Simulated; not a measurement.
# CrS2Li, PBE +U with spin-orbit coupling: a self-consistent calculation at fixed positions

Program: an electronic-structure code (development build), plane waves with its own PAW datasets. The cell is strained, with displaced atoms. It was generated, and needn't be a real material.

## Input

Lengths are in Å, energies in eV and positions fractional. Keys for the starting density, mixing and convergence are left out.

```yaml
crystal:
  lattice:
    - [1.880507, 3.075755, 0.022007]
    - [-1.758595, 3.005369, 0.125328]
    - [-0.179975, 0.148173, 6.269206]
  atoms:
    - { symbol: Cr, position: [0.004914, 0.995101, 0.998979], spin: 3, spin_axis: [-0.33703, 0.54167, 0.77007] }
    - { symbol: S, position: [0.410881, 0.300668, 0.237879] }
    - { symbol: S, position: [0.632508, 0.651449, 0.784898] }
    - { symbol: Li, position: [0.020256, 0.002454, 0.495876] }
kpoints:
  mp_grid: { grid: [6, 6, 3], shift: [0.5, 0.5, 0.5] }
magnetization:
  noncollinear: true
  spin_orbit: true
scf:
  occupations: { method: fermi_dirac, width: 0.0921 }
hamiltonian:
  pseudopotentials: { kind: paw_fr }
  xc: pbe
  hubbard:
    projectors: all-electron-ortho-atomic
    sites: [{ species: Cr, l: d, u_eff: 3.37 }]
basis:
  ecutwfc: 420
```

## Result

- Free energy: -5388.4450 eV per cell, -1347.1113 eV per atom (its zero depends on the PAW datasets)
- Energy extrapolated to zero smearing: -5388.4428 eV per cell
- Valence electrons: 29
- k-points at the start of the run: 108
- Spin: spinor wavefunctions
- Total spin moment of the cell: about (-1.0, 1.6, 2.3) μB

Electrons near each atom are the smooth valence density's integral over a sphere (radii in Å: Cr 1.40, S 1.32, Li 1.40). The spheres may overlap, only waves up to 11 Å⁻¹ are summed, and the values aren't ionic charges. The spin moments are the program's own, under a smooth weight round each atom that overlaps its neighbours', so an atom can show some of a neighbour's spin and they needn't add up to the total.

| Atom | Electrons | Spin moment (x, y, z), μB |
|---|---|---|
| Cr 1 | 13.15 | -1.00, 1.61, 2.28 |
| S 2 | 5.35 | 0.04, -0.07, -0.10 |
| S 3 | 5.39 | 0.04, -0.06, -0.08 |
| Li 4 | 2.62 | 0.01, -0.01, -0.01 |

Eigenvalues of the Hubbard occupation matrices (spin and orbital together):

- Cr 1 3d: 0.05 0.06 0.06 0.19 0.26 0.53 0.55 0.99 0.99 0.99

Long-wave Fourier components of the smooth valence density, as the integral over the cell of the density times exp(-iG·r), in electrons:

| h k l | d, Å | Re | Im |
|---|---|---|---|
| 0 0 1 | 6.256 | 11.4 | -0.11 |
| 1 0 0 | 3.176 | 7.04 | 0.09 |
| 0 0 2 | 3.128 | 6.01 | 1.02 |
| 0 1 0 | 3.062 | 8.83 | -0.11 |
| 1 1 0 | 3.036 | 10.0 | -0.29 |
| 1 0 -1 | 2.861 | 9.80 | -0.23 |
| 0 1 1 | 2.834 | 2.65 | -0.05 |
| 1 0 1 | 2.803 | 3.74 | 0.69 |
| 1 1 1 | 2.786 | 11.4 | 0.02 |
| 1 1 -1 | 2.680 | 2.73 | -0.12 |
| 0 1 -1 | 2.673 | 10.2 | 1.04 |
| 0 1 2 | 2.274 | 9.58 | 0.39 |
| 1 0 -2 | 2.257 | 11.4 | -0.60 |
| 1 1 2 | 2.235 | 10.3 | -0.19 |

This state isn't known to be the ground state.
